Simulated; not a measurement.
# AgSnSe2C2H4Cl2F2, r2SCAN: a self-consistent calculation at fixed positions

Program: an electronic-structure code (development build), plane waves with its own PAW datasets. The cell is a stack of two films. It was generated, and needn't be a real material.

## Input

Lengths are in Å, energies in eV and positions fractional. Keys for the starting density, mixing and convergence are left out.

```yaml
crystal:
  lattice:
    - [4.020984, 0.006523, -0.032811]
    - [-0.995897, -6.950616, 0.019115]
    - [-0.070559, -0.014065, 8.755621]
  atoms:
    - { symbol: Ag, position: [0.677455, 0.81163, 0.048137] }
    - { symbol: Sn, position: [0.960912, 0.352484, 0.240963] }
    - { symbol: Se, position: [0.334695, 0.111722, 0.139037] }
    - { symbol: Se, position: [0.57349, 0.595264, 0.339835] }
    - { symbol: C, position: [0.564688, 0.939204, 0.632834] }
    - { symbol: C, position: [0.064336, 0.486927, 0.797849] }
    - { symbol: H, position: [0.320367, 0.909425, 0.604566] }
    - { symbol: H, position: [0.82033, 0.514978, 0.829185] }
    - { symbol: H, position: [0.60791, 0.958085, 0.754824] }
    - { symbol: H, position: [0.103804, 0.460596, 0.677526] }
    - { symbol: Cl, position: [0.704346, 0.154314, 0.535862] }
    - { symbol: Cl, position: [0.20319, 0.268231, 0.895147] }
    - { symbol: F, position: [0.755584, 0.780479, 0.586252] }
    - { symbol: F, position: [0.254583, 0.642562, 0.844486] }
kpoints:
  mp_grid: { grid: [5, 3, 2], shift: [0.0, 0.0, 0.5] }
magnetization:
  spin_polarized: false
scf:
  occupations: { method: fermi_dirac, width: 0.0222 }
  lower_state_search: "off"
hamiltonian:
  pseudopotentials: { kind: paw }
  xc: r2scan
basis:
  ecutwfc: 500
```

## Result

- Free energy: -28949.6010 eV per cell, -2067.8286 eV per atom (its zero depends on the PAW datasets)
- Energy extrapolated to zero smearing: -28949.5972 eV per cell
- Valence electrons: 105
- k-points at the start of the run: 15
- Spin: not polarised

Electrons near each atom are the smooth valence density's integral over a sphere (radii in Å: Ag 1.40, Sn 1.40, Se 1.40, C 1.06, H 0.66, Cl 1.28, F 0.96). The spheres may overlap, only waves up to 11 Å⁻¹ are summed, and the values aren't ionic charges.

| Atom | Electrons |
|---|---|
| Ag 1 | 17.80 |
| Sn 2 | 12.08 |
| Se 3 | 15.04 |
| Se 4 | 14.89 |
| C 5 | 4.51 |
| C 6 | 4.95 |
| H 7 | 1.00 |
| H 8 | 0.92 |
| H 9 | 0.89 |
| H 10 | 0.89 |
| Cl 11 | 6.38 |
| Cl 12 | 6.34 |
| F 13 | 6.74 |
| F 14 | 6.93 |

Long-wave Fourier components of the smooth valence density, as its integral over the cell times exp(-iG·r), in electrons:

| h k l | d, Å | Re | Im |
|---|---|---|---|
| 0 0 1 | 8.755 | 14.2 | -18.9 |
| 0 1 0 | 6.949 | -2.19 | 7.28 |
| 0 1 1 | 5.451 | -0.48 | 3.25 |
| 0 1 -1 | 5.434 | 16.9 | -2.69 |
| 0 0 2 | 4.377 | -3.66 | -10.1 |
| 1 0 0 | 3.979 | -14.7 | 10.4 |
| 0 1 2 | 3.709 | 16.5 | -17.7 |
| 0 1 -2 | 3.699 | 21.5 | 44.8 |
| 1 -1 0 | 3.689 | 11.7 | 17.0 |
| 1 0 -1 | 3.644 | -5.24 | -20.7 |
| 1 0 1 | 3.601 | 6.67 | -4.83 |
| 0 2 0 | 3.474 | -11.7 | -7.35 |
| 1 -1 -1 | 3.419 | 10.2 | 13.6 |
| 1 -1 1 | 3.380 | -2.57 | -9.05 |

This state isn't known to be the ground state.
